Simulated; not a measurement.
# Ge2Tm2Cu2, r2SCAN: a self-consistent calculation at fixed positions

Program: an electronic-structure code (development build), plane waves with its own PAW datasets. The cell is a known structure type with other elements put in, at an estimated volume. It was generated, and needn't be a real material.

## Input

Lengths are in Å, energies in eV and positions fractional. Keys for the starting density, mixing and convergence are left out.

```yaml
crystal:
  lattice:
    - [4.145486, 0.0, 0.0]
    - [-2.072743, 3.590097, 0.0]
    - [0.0, 0.0, 7.191927]
  atoms:
    - { symbol: Ge, position: [0.3333, 0.6667, 0.75] }
    - { symbol: Ge, position: [0.6666, 0.3333, 0.25] }
    - { symbol: Tm, position: [0.0, 0.0, 0.0] }
    - { symbol: Tm, position: [0.0, 0.0, 0.5] }
    - { symbol: Cu, position: [0.3333, 0.6667, 0.25] }
    - { symbol: Cu, position: [0.6666, 0.3333, 0.75] }
kpoints:
  mp_grid: { grid: [5, 5, 3], shift: [0.0, 0.0, 0.5] }
magnetization:
  spin_polarized: false
scf:
  occupations: { method: fermi_dirac }
  lower_state_search: standard
hamiltonian:
  pseudopotentials: { kind: paw }
  xc: r2scan
basis:
  ecutwfc: 500
```

## Result

- Free energy: -47715.9425 eV per cell, -7952.6571 eV per atom (its zero depends on the PAW datasets)
- Energy extrapolated to zero smearing: -47715.6240 eV per cell
- Valence electrons: 112
- k-points at the start of the run: 18
- Spin: not polarised

Electrons near each atom are the smooth valence density's integral over a sphere (radii in Å: Ge 1.40, Tm 1.40, Cu 1.40). The spheres may overlap, only waves up to 11 Å⁻¹ are summed, and the values aren't ionic charges.

| Atom | Electrons |
|---|---|
| Ge 1 | 13.30 |
| Ge 2 | 13.30 |
| Tm 3 | 20.94 |
| Tm 4 | 20.94 |
| Cu 5 | 18.85 |
| Cu 6 | 18.85 |

Long-wave Fourier components of the smooth valence density, as the integral over the cell of the density times exp(-iG·r), in electrons:

| h k l | d, Å | Re | Im |
|---|---|---|---|
| 0 0 2 | 3.596 | -18.1 | 0.00 |
| 0 1 0 | 3.590 | 8.19 | 0.00 |
| 1 0 0 | 3.590 | 8.17 | -0.01 |
| 1 -1 0 | 3.590 | 8.17 | -0.01 |
| 0 1 1 | 3.212 | 8.51 | 0.00 |
| 0 1 -1 | 3.212 | -8.51 | 0.00 |
| 1 0 1 | 3.212 | -8.50 | 0.00 |
| 1 0 -1 | 3.212 | 8.50 | 0.00 |
| 1 -1 1 | 3.212 | 8.50 | 0.00 |
| 1 -1 -1 | 3.212 | -8.50 | 0.00 |
| 0 1 2 | 2.541 | 50.4 | 0.00 |
| 0 1 -2 | 2.541 | 50.4 | 0.00 |
| 1 0 2 | 2.541 | 50.5 | 0.01 |
| 1 0 -2 | 2.541 | 50.5 | 0.01 |

This state isn't known to be the ground state. Spin polarisation was switched off, and a magnetic state may lie much lower.
